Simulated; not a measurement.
# ThIn3, PBE: a self-consistent calculation at fixed positions

Program: an electronic-structure code (development build), plane waves with its own PAW datasets. The cell matches entry 1539567 of the Crystallography Open Database, at 0.973 times its volume per atom.

## Input

Lengths are in Å, energies in eV and positions fractional. Keys for the starting density, mixing and convergence are left out.

```yaml
crystal:
  lattice:
    - [4.914328, 0.0, 0.0]
    - [0.0, 4.914328, 0.0]
    - [0.0, 0.0, 4.914328]
  atoms:
    - { symbol: Th, position: [0.0, 0.0, 0.0] }
    - { symbol: In, position: [0.0, 0.5, 0.5] }
    - { symbol: In, position: [0.5, 0.0, 0.5] }
    - { symbol: In, position: [0.5, 0.5, 0.0] }
kpoints:
  mp_grid: { grid: [4, 4, 4], shift: [0.5, 0.5, 0.5] }
magnetization:
  spin_polarized: false
scf:
  occupations: { method: cold, width: 0.1096 }
  lower_state_search: "off"
hamiltonian:
  pseudopotentials: { kind: paw }
  xc: pbe
basis:
  ecutwfc: 420
```

## Result

- Free energy: -30028.3676 eV per cell, -7507.0919 eV per atom (its zero depends on the PAW datasets)
- Energy extrapolated to zero smearing: -30028.3699 eV per cell
- Valence electrons: 51
- k-points at the start of the run: 4
- Spin: not polarised

Electrons near each atom are the smooth valence density's integral over a sphere (radii in Å: Th 1.40, In 1.40). The spheres may overlap, only waves up to 11 Å⁻¹ are summed, and the values aren't ionic charges.

| Atom | Electrons |
|---|---|
| Th 1 | 8.44 |
| In 2 | 11.40 |
| In 3 | 11.40 |
| In 4 | 11.40 |

Long-wave Fourier components of the smooth valence density, as its integral over the cell times exp(-iG·r), in electrons:

| h k l | d, Å | Re | Im |
|---|---|---|---|
| 0 0 1 | 4.914 | -2.80 | 0.00 |
| 0 1 0 | 4.914 | -2.80 | 0.00 |
| 1 0 0 | 4.914 | -2.80 | 0.00 |
| 0 1 1 | 3.475 | -3.71 | 0.00 |
| 0 1 -1 | 3.475 | -3.71 | 0.00 |
| 1 0 1 | 3.475 | -3.71 | 0.00 |
| 1 0 -1 | 3.475 | -3.71 | 0.00 |
| 1 1 0 | 3.475 | -3.71 | 0.00 |
| 1 -1 0 | 3.475 | -3.71 | 0.00 |
| 1 1 1 | 2.837 | 24.8 | 0.00 |
| 1 1 -1 | 2.837 | 24.8 | 0.00 |
| 1 -1 1 | 2.837 | 24.8 | 0.00 |
| 1 -1 -1 | 2.837 | 24.8 | 0.00 |
| 0 0 2 | 2.457 | 20.8 | 0.00 |

This state isn't known to be the ground state.
